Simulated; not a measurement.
# NiTi, r2SCAN: a self-consistent calculation at fixed positions

Program: an electronic-structure code (development build), plane waves with its own PAW datasets. The cell is a known structure type with other elements put in, then strained and with its atoms displaced. It was generated, and needn't be a real material.

## Input

Lengths are in Å, energies in eV and positions fractional. Keys for the starting density, mixing and convergence are left out.

```yaml
crystal:
  lattice:
    - [3.033248, 0.03069, -0.027342]
    - [0.03069, 3.040576, 0.045234]
    - [-0.027342, 0.045234, 3.006734]
  atoms:
    - { symbol: Ni, position: [0.968968, 0.997326, 0.050165] }
    - { symbol: Ti, position: [0.480058, 0.53667, 0.463703] }
kpoints:
  mp_grid: { grid: [6, 6, 6], shift: [0.0, 0.5, 0.0] }
magnetization:
  spin_polarized: false
scf:
  occupations: { method: cold, width: 0.035 }
  lower_state_search: "off"
hamiltonian:
  pseudopotentials: { kind: paw }
  xc: r2scan
basis:
  ecutwfc: 500
```

## Result

- Free energy: -8350.1532 eV per cell, -4175.0766 eV per atom (its zero depends on the PAW datasets)
- Energy extrapolated to zero smearing: -8350.1531 eV per cell
- Valence electrons: 30
- k-points at the start of the run: 108
- Spin: not polarised

Electrons near each atom are the smooth valence density's integral over a sphere (radii in Å: Ni 1.38, Ti 1.40). The spheres may overlap, only waves up to 11 Å⁻¹ are summed, and the values aren't ionic charges.

| Atom | Electrons |
|---|---|
| Ni 1 | 17.89 |
| Ti 2 | 11.01 |

Long-wave Fourier components of the smooth valence density, as its integral over the cell times exp(-iG·r), in electrons:

| h k l | d, Å | Re | Im |
|---|---|---|---|
| 0 1 0 | 3.039 | 6.60 | 1.93 |
| 1 0 0 | 3.032 | 6.21 | 1.75 |
| 0 0 1 | 3.005 | 5.93 | -5.94 |
| 0 1 1 | 2.170 | 15.9 | -3.29 |
| 1 1 0 | 2.169 | 16.1 | 1.80 |
| 1 0 -1 | 2.155 | 14.8 | 4.89 |
| 1 -1 0 | 2.125 | 15.6 | 3.73 |
| 1 0 1 | 2.115 | 15.6 | 0.45 |
| 0 1 -1 | 2.105 | 14.8 | 1.32 |
| 1 1 1 | 1.766 | 5.21 | -1.46 |
| 1 -1 -1 | 1.764 | 4.15 | 3.87 |
| 1 1 -1 | 1.752 | 4.16 | 5.94 |
| 1 -1 1 | 1.708 | 5.67 | -3.34 |
| 0 2 0 | 1.520 | 10.7 | -1.08 |

This state isn't known to be the ground state.
